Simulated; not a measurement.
# As2Mn2Eu, revPBE: a self-consistent calculation at fixed positions

Program: an electronic-structure code (development build), plane waves with its own PAW datasets. The cell is a known structure type with other elements put in, then strained and with its atoms displaced. It was generated, and needn't be a real material.

## Input

Lengths are in Å, energies in eV and positions fractional. Keys for the starting density, mixing and convergence are left out.

```yaml
crystal:
  lattice:
    - [2.170131, 3.767015, -0.029597]
    - [-2.1473, 3.753833, -0.010285]
    - [-0.031823, -0.037944, 7.156139]
  atoms:
    - { symbol: As, position: [0.396096, 0.278956, 0.242045] }
    - { symbol: As, position: [0.621948, 0.729165, 0.731781] }
    - { symbol: Mn, position: [0.314162, 0.386737, 0.612458] }
    - { symbol: Mn, position: [0.668191, 0.565993, 0.374487] }
    - { symbol: Eu, position: [0.016828, 0.012439, 0.96699] }
kpoints:
  mp_grid: { grid: [5, 5, 3], shift: [0.0, 0.0, 0.5] }
magnetization:
  spin_polarized: false
scf:
  occupations: { method: fermi_dirac }
  lower_state_search: "off"
hamiltonian:
  pseudopotentials: { kind: paw }
  xc: revpbe
basis:
  ecutwfc: 420
```

## Result

- Free energy: -26292.1785 eV per cell, -5258.4357 eV per atom (its zero depends on the PAW datasets)
- Energy extrapolated to zero smearing: -26291.6184 eV per cell
- Valence electrons: 77
- k-points at the start of the run: 38
- Spin: not polarised

Electrons near each atom are the smooth valence density's integral over a sphere (radii in Å: As 1.40, Mn 1.40, Eu 1.40). The spheres may overlap, only waves up to 11 Å⁻¹ are summed, and the values aren't ionic charges.

| Atom | Electrons |
|---|---|
| As 1 | 14.09 |
| As 2 | 14.13 |
| Mn 3 | 14.17 |
| Mn 4 | 14.23 |
| Eu 5 | 14.70 |

Long-wave Fourier components of the smooth valence density, as its integral over the cell times exp(-iG·r), in electrons:

| h k l | d, Å | Re | Im |
|---|---|---|---|
| 0 0 1 | 7.156 | -6.64 | 2.18 |
| 1 1 0 | 3.760 | -3.06 | -1.60 |
| 1 0 0 | 3.754 | -16.3 | -0.82 |
| 0 1 0 | 3.735 | -11.7 | -3.73 |
| 0 0 2 | 3.578 | -10.2 | 0.98 |
| 1 1 -1 | 3.343 | 8.33 | 1.64 |
| 1 0 -1 | 3.342 | 18.0 | -5.34 |
| 1 1 1 | 3.314 | 16.1 | -3.02 |
| 0 1 1 | 3.314 | 10.5 | 4.24 |
| 0 1 -1 | 3.307 | 36.7 | -4.61 |
| 1 0 1 | 3.307 | 17.4 | 2.68 |
| 1 0 -2 | 2.607 | 36.1 | -7.41 |
| 1 1 -2 | 2.606 | -1.56 | -9.65 |
| 0 1 2 | 2.587 | 0.88 | 0.72 |

This state isn't known to be the ground state.
